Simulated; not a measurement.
# Au4Cd4, r2SCAN: a self-consistent calculation at fixed positions

Program: an electronic-structure code (development build), plane waves with its own PAW datasets. The cell is a known structure type with other elements put in, at an estimated volume. It was generated, and needn't be a real material.

## Input

Lengths are in Å, energies in eV and positions fractional. Keys for the starting density, mixing and convergence are left out.

```yaml
crystal:
  lattice:
    - [3.854983, 0.0, 0.0]
    - [0.0, 3.854983, 0.0]
    - [0.0, 0.0, 12.167567]
  atoms:
    - { symbol: Au, position: [0.0, 0.0, 0.0] }
    - { symbol: Au, position: [0.5, 0.0, 0.5] }
    - { symbol: Au, position: [0.5, 0.5, 0.0] }
    - { symbol: Au, position: [0.0, 0.5, 0.5] }
    - { symbol: Cd, position: [0.25, 0.25, 0.153] }
    - { symbol: Cd, position: [0.25, 0.25, 0.653] }
    - { symbol: Cd, position: [0.75, 0.75, 0.347] }
    - { symbol: Cd, position: [0.75, 0.75, 0.847] }
kpoints:
  mp_grid: { grid: [5, 5, 2], shift: [0.5, 0.5, 0.0] }
magnetization:
  spin_polarized: false
scf:
  occupations: { method: fermi_dirac, width: 0.0143 }
  lower_state_search: "off"
hamiltonian:
  pseudopotentials: { kind: paw }
  xc: r2scan
basis:
  ecutwfc: 500
```

## Result

- Free energy: -85718.8594 eV per cell, -10714.8574 eV per atom (its zero depends on the PAW datasets)
- Energy extrapolated to zero smearing: -85718.8593 eV per cell
- Valence electrons: 156
- k-points at the start of the run: 12
- Spin: not polarised

Electrons near each atom are the smooth valence density's integral over a sphere (radii in Å: Au 1.40, Cd 1.40). The spheres may overlap, only waves up to 11 Å⁻¹ are summed, and the values aren't ionic charges.

| Atom | Electrons |
|---|---|
| Au 1 | 18.29 |
| Au 2 | 18.29 |
| Au 3 | 18.29 |
| Au 4 | 18.29 |
| Cd 5 | 19.10 |
| Cd 6 | 19.10 |
| Cd 7 | 19.10 |
| Cd 8 | 19.10 |

Long-wave Fourier components of the smooth valence density, as its integral over the cell times exp(-iG·r), in electrons:

| h k l | d, Å | Re | Im |
|---|---|---|---|
| 0 0 2 | 6.084 | 42.4 | 0.00 |
| 0 1 2 | 3.256 | -53.1 | 0.00 |
| 0 1 -2 | 3.256 | 53.1 | 0.00 |
| 1 0 2 | 3.256 | -53.1 | 0.00 |
| 1 0 -2 | 3.256 | 53.1 | 0.00 |
| 0 0 4 | 3.042 | 5.96 | 0.00 |
| 1 1 0 | 2.726 | -50.2 | 0.00 |
| 1 -1 0 | 2.726 | 50.2 | 0.00 |
| 1 1 1 | 2.660 | 41.7 | 0.00 |
| 1 1 -1 | 2.660 | 41.7 | 0.00 |
| 1 -1 1 | 2.660 | 41.7 | 0.00 |
| 1 -1 -1 | 2.660 | 41.7 | 0.00 |
| 1 1 2 | 2.488 | 15.9 | 0.00 |
| 1 1 -2 | 2.488 | 15.9 | 0.00 |

This state isn't known to be the ground state.
